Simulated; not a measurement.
# Y4N4, a composed functional: a self-consistent calculation at fixed positions

Program: an electronic-structure code (development build), plane waves with its own PAW datasets. The cell is a slab in vacuum. It was generated, and needn't be a real material.

## Input

Lengths are in Å, energies in eV and positions fractional. Keys for the starting density, mixing and convergence are left out.

```yaml
crystal:
  lattice:
    - [3.370324, 0.0, 0.0]
    - [1.608308, 3.005196, 0.0]
    - [0.0, 0.0, 21.118606]
  atoms:
    - { symbol: "Y", position: [0.031932, 0.129842, 0.02877] }
    - { symbol: "Y", position: [0.397753, 0.392261, 0.18526] }
    - { symbol: "Y", position: [0.61915, 0.764357, 0.318866] }
    - { symbol: "Y", position: [0.925829, 0.125306, 0.468647] }
    - { symbol: "N", position: [0.68661, 0.743357, 0.099746] }
    - { symbol: "N", position: [0.113655, 0.105151, 0.246936] }
    - { symbol: "N", position: [0.360936, 0.452349, 0.395226] }
    - { symbol: "N", position: [0.628075, 0.735169, 0.530966] }
kpoints:
  mp_grid: { grid: [6, 6, 1], shift: [0.0, 0.5, 0.0] }
magnetization:
  spin_polarized: false
scf:
  occupations: { method: gaussian, width: 0.0429 }
  lower_state_search: "off"
hamiltonian:
  pseudopotentials: { kind: paw }
  xc: { exchange: r2scan, correlation: pbesol }
basis:
  ecutwfc: 500
```

## Result

- Free energy: -17017.2239 eV per cell, -2127.1530 eV per atom (its zero depends on the PAW datasets)
- Energy extrapolated to zero smearing: -17017.2162 eV per cell
- Valence electrons: 64
- k-points at the start of the run: 18
- Spin: not polarised

Electrons near each atom are the smooth valence density's integral over a sphere (radii in Å: Y 1.40, N 1.02). The spheres may overlap, only waves up to 11 Å⁻¹ are summed, and the values aren't ionic charges.

| Atom | Electrons |
|---|---|
| Y 1 | 8.83 |
| Y 2 | 9.03 |
| Y 3 | 9.04 |
| Y 4 | 9.01 |
| N 5 | 4.76 |
| N 6 | 4.99 |
| N 7 | 4.80 |
| N 8 | 4.54 |

Long-wave Fourier components of the smooth valence density, as its integral over the cell times exp(-iG·r), in electrons:

| h k l | d, Å | Re | Im |
|---|---|---|---|
| 0 0 1 | 21.119 | -4.98 | -33.7 |
| 0 0 2 | 10.559 | 7.67 | -1.40 |
| 0 0 3 | 7.040 | -3.34 | -5.88 |
| 0 0 4 | 5.280 | 10.0 | -2.88 |
| 0 0 5 | 4.224 | -1.04 | -4.69 |
| 0 0 6 | 3.520 | 6.70 | -5.07 |
| 0 0 7 | 3.017 | -2.42 | -6.81 |
| 0 1 0 | 3.005 | 2.54 | -1.90 |
| 0 1 1 | 2.975 | -0.15 | -1.99 |
| 0 1 -1 | 2.975 | 2.02 | -4.40 |
| 1 0 0 | 2.971 | -1.71 | 2.39 |
| 1 0 1 | 2.943 | 1.38 | 0.77 |
| 1 0 -1 | 2.943 | 5.23 | -8.19 |
| 1 1 0 | 2.907 | 1.65 | -8.56 |

This state isn't known to be the ground state.
